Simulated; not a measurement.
# Ba4Fe4Cl11I, r2SCAN: a self-consistent calculation at fixed positions

Program: an electronic-structure code (development build), plane waves with its own PAW datasets. The cell is a crystal's, with a point defect. It was generated, and needn't be a real material.

## Input

Lengths are in Å, energies in eV and positions fractional. Keys for the starting density, mixing and convergence are left out.

```yaml
crystal:
  lattice:
    - [6.865919, -0.037975, -0.027937]
    - [-3.465847, 5.888347, 0.02198]
    - [-0.043987, 0.014566, 10.543108]
  atoms:
    - { symbol: Ba, position: [0.307754, 0.657728, 0.114043] }
    - { symbol: Ba, position: [0.332545, 0.675858, 0.633271] }
    - { symbol: Ba, position: [0.639992, 0.334105, 0.360934] }
    - { symbol: Ba, position: [0.647509, 0.324353, 0.869377] }
    - { symbol: Fe, position: [0.993437, 0.020233, 0.506564] }
    - { symbol: Fe, position: [0.983177, 0.973755, 0.003393] }
    - { symbol: Fe, position: [0.991824, 0.987979, 0.238153] }
    - { symbol: Fe, position: [0.994219, 0.010012, 0.723042] }
    - { symbol: Cl, position: [0.177319, 0.324264, 0.357236] }
    - { symbol: I, position: [0.16598, 0.360281, 0.873885] }
    - { symbol: Cl, position: [0.657013, 0.818932, 0.369175] }
    - { symbol: Cl, position: [0.653833, 0.829928, 0.878999] }
    - { symbol: Cl, position: [0.181019, 0.861064, 0.35313] }
    - { symbol: Cl, position: [0.183971, 0.837961, 0.868815] }
    - { symbol: Cl, position: [0.844625, 0.663201, 0.129313] }
    - { symbol: Cl, position: [0.822666, 0.660987, 0.60192] }
    - { symbol: Cl, position: [0.319435, 0.176085, 0.12364] }
    - { symbol: Cl, position: [0.313442, 0.178821, 0.633354] }
    - { symbol: Cl, position: [0.811805, 0.141641, 0.117195] }
    - { symbol: Cl, position: [0.855477, 0.191339, 0.618343] }
kpoints:
  mp_grid: { grid: [3, 3, 2], shift: [0.0, 0.5, 0.0] }
magnetization:
  spin_polarized: false
scf:
  occupations: { method: fermi_dirac, width: 0.0421 }
  lower_state_search: "off"
hamiltonian:
  pseudopotentials: { kind: paw }
  xc: r2scan
total_charge: -2
basis:
  ecutwfc: 500
```

## Result

- Free energy: -61248.3173 eV per cell, -3062.4159 eV per atom (its zero depends on the PAW datasets)
- Energy extrapolated to zero smearing: -61248.2576 eV per cell
- Valence electrons: 200
- k-points at the start of the run: 10
- Spin: not polarised

Electrons near each atom are the smooth valence density's integral over a sphere (radii in Å: Ba 1.40, Fe 1.40, Cl 1.28, I 1.40). The spheres may overlap, only waves up to 11 Å⁻¹ are summed, and the values aren't ionic charges.

| Atom | Electrons |
|---|---|
| Ba 1 | 7.42 |
| Ba 2 | 7.39 |
| Ba 3 | 7.38 |
| Ba 4 | 7.40 |
| Fe 5 | 16.14 |
| Fe 6 | 16.07 |
| Fe 7 | 16.26 |
| Fe 8 | 16.29 |
| Cl 9 | 6.39 |
| I 10 | 15.42 |
| Cl 11 | 6.35 |
| Cl 12 | 6.37 |
| Cl 13 | 6.39 |
| Cl 14 | 6.35 |
| Cl 15 | 6.47 |
| Cl 16 | 6.38 |
| Cl 17 | 6.43 |
| Cl 18 | 6.51 |
| Cl 19 | 6.39 |
| Cl 20 | 6.49 |

Long-wave Fourier components of the smooth valence density, as its integral over the cell times exp(-iG·r), in electrons:

| h k l | d, Å | Re | Im |
|---|---|---|---|
| 0 0 1 | 10.543 | 7.26 | 5.70 |
| 1 -1 0 | 5.955 | 59.9 | 10.7 |
| 1 0 0 | 5.898 | 58.3 | -7.71 |
| 0 1 0 | 5.869 | 48.8 | -6.56 |
| 0 0 2 | 5.271 | -2.22 | -0.26 |
| 1 -1 -1 | 5.204 | 7.67 | 4.04 |
| 1 -1 1 | 5.166 | -12.6 | 3.38 |
| 1 0 -1 | 5.160 | -4.90 | -8.43 |
| 1 0 1 | 5.135 | 7.59 | -2.94 |
| 0 1 1 | 5.134 | 1.94 | -4.52 |
| 0 1 -1 | 5.122 | -11.7 | 5.31 |
| 1 -1 -2 | 3.964 | 5.80 | 7.16 |
| 1 0 -2 | 3.942 | -5.01 | 13.0 |
| 1 -1 2 | 3.931 | -3.93 | -2.55 |

This state isn't known to be the ground state.
